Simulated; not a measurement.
# SrTe2, a composed functional: a self-consistent calculation at fixed positions

Program: an electronic-structure code (development build), plane waves with its own PAW datasets. The cell is a known structure type with other elements put in, then strained and with its atoms displaced. It was generated, and needn't be a real material.

## Input

Lengths are in Å, energies in eV and positions fractional. Keys for the starting density, mixing and convergence are left out.

```yaml
crystal:
  lattice:
    - [-0.060409, 3.487488, 3.543261]
    - [3.539603, -0.02938, 3.512232]
    - [3.635996, 3.552852, -0.125773]
  atoms:
    - { symbol: Sr, position: [0.024072, 0.969746, 0.017912] }
    - { symbol: Te, position: [0.140518, 0.210155, 0.343444] }
    - { symbol: Te, position: [0.740557, 0.80144, 0.676204] }
kpoints:
  mp_grid: { grid: [3, 3, 3], shift: [0, 0, 0] }
magnetization:
  spin_polarized: false
scf:
  occupations: { method: fermi_dirac }
hamiltonian:
  pseudopotentials: { kind: paw }
  xc:
    exchange: pbe
    correlation: pbe
    exx: { coeff: 0.374, omega: 0.179 }
basis:
  ecutwfc: 420
```

## Result

The hybrid ran on the mesh above. Its free energy and density were then corrected to a 4×5×4 mesh, by adding the change that a PBE run showed between the two meshes.

- Free energy: -17521.9458 eV per cell, -5840.6486 eV per atom (its zero depends on the PAW datasets)
- Valence electrons: 42
- k-points at the start of the run: 14
- Spin: not polarised

Electrons near each atom are the smooth valence density's integral over a sphere (radii in Å: Sr 1.40, Te 1.40). The spheres may overlap, only waves up to 11 Å⁻¹ are summed, and the values aren't ionic charges.

| Atom | Electrons |
|---|---|
| Sr 1 | 8.28 |
| Te 2 | 14.24 |
| Te 3 | 14.22 |

Long-wave Fourier components of the smooth valence density, as its integral over the cell times exp(-iG·r), in electrons:

| h k l | d, Å | Re | Im |
|---|---|---|---|
| 0 0 1 | 4.244 | -5.62 | 0.00 |
| 1 0 0 | 4.141 | 13.1 | 1.67 |
| 0 1 0 | 4.097 | 12.9 | 0.96 |
| 1 1 1 | 4.051 | 4.43 | -1.00 |
| 0 1 1 | 3.615 | -15.3 | 2.50 |
| 1 1 0 | 3.587 | -11.4 | -5.76 |
| 1 0 1 | 3.534 | -14.5 | -7.89 |
| 1 0 -1 | 2.603 | 13.6 | 4.50 |
| 0 1 -1 | 2.551 | 14.5 | 1.39 |
| 1 1 2 | 2.539 | 17.4 | 2.38 |
| 1 -1 0 | 2.516 | 18.0 | 5.03 |
| 1 2 1 | 2.493 | 17.9 | 3.91 |
| 2 1 1 | 2.485 | 15.1 | 8.03 |
| 0 1 2 | 2.212 | 12.0 | -1.50 |

This state isn't known to be the ground state.
